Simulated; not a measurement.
# Na4TlP2, PBEsol with spin-orbit coupling: a self-consistent calculation at fixed positions

Program: an electronic-structure code (development build), plane waves with its own PAW datasets. The cell is a known structure type with other elements put in, at an estimated volume, with no exact symmetry. It was generated, and needn't be a real material.

## Input

Lengths are in Å, energies in eV and positions fractional. Keys for the starting density, mixing and convergence are left out.

```yaml
crystal:
  lattice:
    - [5.03294084, -0.00075718, -0.00086277]
    - [-2.51712554, 4.36005236, 8.246e-05]
    - [-0.00102365, -2.9071286, 8.52808617]
  atoms:
    - { symbol: Na, position: [0.220286, 0.450113, 0.619733] }
    - { symbol: Na, position: [0.769003, 0.629613, 0.40763] }
    - { symbol: Tl, position: [0.948585, 0.004469, 0.987057] }
    - { symbol: P, position: [0.116777, 0.244431, 0.296732] }
    - { symbol: P, position: [0.879384, 0.816012, 0.753601] }
    - { symbol: Na, position: [0.359647, 0.79918, 0.232008] }
    - { symbol: Na, position: [0.567659, 0.095526, 0.788742] }
kpoints:
  mp_grid: { grid: [4, 4, 2], shift: [0.0, 0.5, 0.0] }
magnetization:
  noncollinear: true
  spin_orbit: true
scf:
  occupations: { method: fermi_dirac, width: 0.0171 }
hamiltonian:
  pseudopotentials: { kind: paw_fr }
  xc: pbesol
basis:
  ecutwfc: 420
```

## Result

- Free energy: -18713.2085 eV per cell, -2673.3155 eV per atom (its zero depends on the PAW datasets)
- Energy extrapolated to zero smearing: -18713.2079 eV per cell
- Valence electrons: 59
- k-points at the start of the run: 16
- Spin: spinor wavefunctions, with every site's spin moment under 0.01 μB

Electrons near each atom are the smooth valence density's integral over a sphere (radii in Å: Na 1.40, Tl 1.40, P 1.39). The spheres may overlap, only waves up to 11 Å⁻¹ are summed, and the values aren't ionic charges.

| Atom | Electrons |
|---|---|
| Na 1 | 8.29 |
| Na 2 | 8.28 |
| Tl 3 | 11.75 |
| P 4 | 4.30 |
| P 5 | 5.07 |
| Na 6 | 8.30 |
| Na 7 | 8.37 |

Long-wave Fourier components of the smooth valence density, as its integral over the cell times exp(-iG·r), in electrons:

| h k l | d, Å | Re | Im |
|---|---|---|---|
| 0 0 1 | 8.528 | 0.28 | 1.99 |
| 0 1 -1 | 4.298 | 10.7 | -5.99 |
| 1 -1 0 | 4.298 | 5.26 | 7.40 |
| 1 0 0 | 4.296 | 4.14 | 0.40 |
| 0 0 2 | 4.264 | -7.22 | 4.66 |
| 0 1 0 | 4.126 | 6.58 | 5.45 |
| 1 -1 1 | 4.126 | -0.44 | 1.14 |
| 1 0 -1 | 4.126 | 7.95 | 3.40 |
| 0 1 -2 | 3.603 | -0.51 | -7.57 |
| 1 -1 -1 | 3.603 | 1.79 | 2.45 |
| 1 0 1 | 3.601 | 0.18 | 1.76 |
| 1 0 -2 | 3.318 | 29.6 | 7.33 |
| 0 1 1 | 3.318 | 28.3 | 0.67 |
| 1 -1 2 | 3.318 | 29.3 | 2.58 |

This state isn't known to be the ground state.
